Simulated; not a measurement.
# H2Si2Ga2Ca2, r2SCAN: a self-consistent calculation at fixed positions

Program: an electronic-structure code (development build), plane waves with its own PAW datasets. The cell is strained, with displaced atoms. It was generated, and needn't be a real material.

## Input

Lengths are in Å, energies in eV and positions fractional. Keys for the starting density, mixing and convergence are left out.

```yaml
crystal:
  lattice:
    - [4.292244, 0.135813, -4.895424]
    - [-2.094383, 3.594773, -0.056587]
    - [4.225199, -0.055034, 4.837834]
  atoms:
    - { symbol: H, position: [0.381437, 0.284189, 0.306134] }
    - { symbol: H, position: [0.871277, 0.279457, 0.785151] }
    - { symbol: Si, position: [0.437752, 0.66479, 0.898325] }
    - { symbol: Si, position: [0.954686, 0.658609, 0.410416] }
    - { symbol: Ga, position: [0.098768, 0.363056, 0.629561] }
    - { symbol: Ga, position: [0.573365, 0.352281, 0.135112] }
    - { symbol: Ca, position: [0.992756, 0.04919, 0.000702] }
    - { symbol: Ca, position: [0.477281, 0.951285, 0.484232] }
kpoints:
  mp_grid: { grid: [3, 5, 3], shift: [0.5, 0.0, 0.5] }
magnetization:
  spin_polarized: false
scf:
  occupations: { method: gaussian, width: 0.1952 }
  lower_state_search: "off"
hamiltonian:
  pseudopotentials: { kind: paw }
  xc: r2scan
basis:
  ecutwfc: 500
```

## Result

- Free energy: -12536.6261 eV per cell, -1567.0783 eV per atom (its zero depends on the PAW datasets)
- Energy extrapolated to zero smearing: -12536.6231 eV per cell
- Valence electrons: 56
- k-points at the start of the run: 23
- Spin: not polarised

Electrons near each atom are the smooth valence density's integral over a sphere (radii in Å: H 0.66, Si 1.40, Ga 1.40, Ca 1.40). The spheres may overlap, only waves up to 11 Å⁻¹ are summed, and the values aren't ionic charges.

| Atom | Electrons |
|---|---|
| H 1 | 0.67 |
| H 2 | 0.66 |
| Si 3 | 3.36 |
| Si 4 | 3.31 |
| Ga 5 | 12.25 |
| Ga 6 | 12.16 |
| Ca 7 | 8.38 |
| Ca 8 | 8.36 |

Long-wave Fourier components of the smooth valence density, as its integral over the cell times exp(-iG·r), in electrons:

| h k l | d, Å | Re | Im |
|---|---|---|---|
| 1 0 0 | 5.979 | -0.79 | -2.64 |
| 0 0 1 | 5.801 | -0.49 | -0.88 |
| 1 0 -1 | 4.864 | -9.26 | -5.11 |
| 0 1 -1 | 3.862 | 1.05 | -3.18 |
| 1 -1 0 | 3.787 | 0.28 | 3.55 |
| 1 0 1 | 3.699 | 5.82 | 20.1 |
| 1 -1 1 | 3.639 | -3.04 | -11.3 |
| 0 1 0 | 3.612 | -2.55 | -14.2 |
| 2 0 -1 | 3.004 | 0.88 | 2.79 |
| 2 0 0 | 2.990 | 21.1 | -11.0 |
| 1 1 -1 | 2.956 | 16.8 | 13.9 |
| 1 0 -2 | 2.936 | 1.71 | -0.25 |
| 0 1 -2 | 2.925 | 26.2 | -8.02 |
| 2 -1 0 | 2.902 | 16.1 | 16.1 |

This state isn't known to be the ground state.
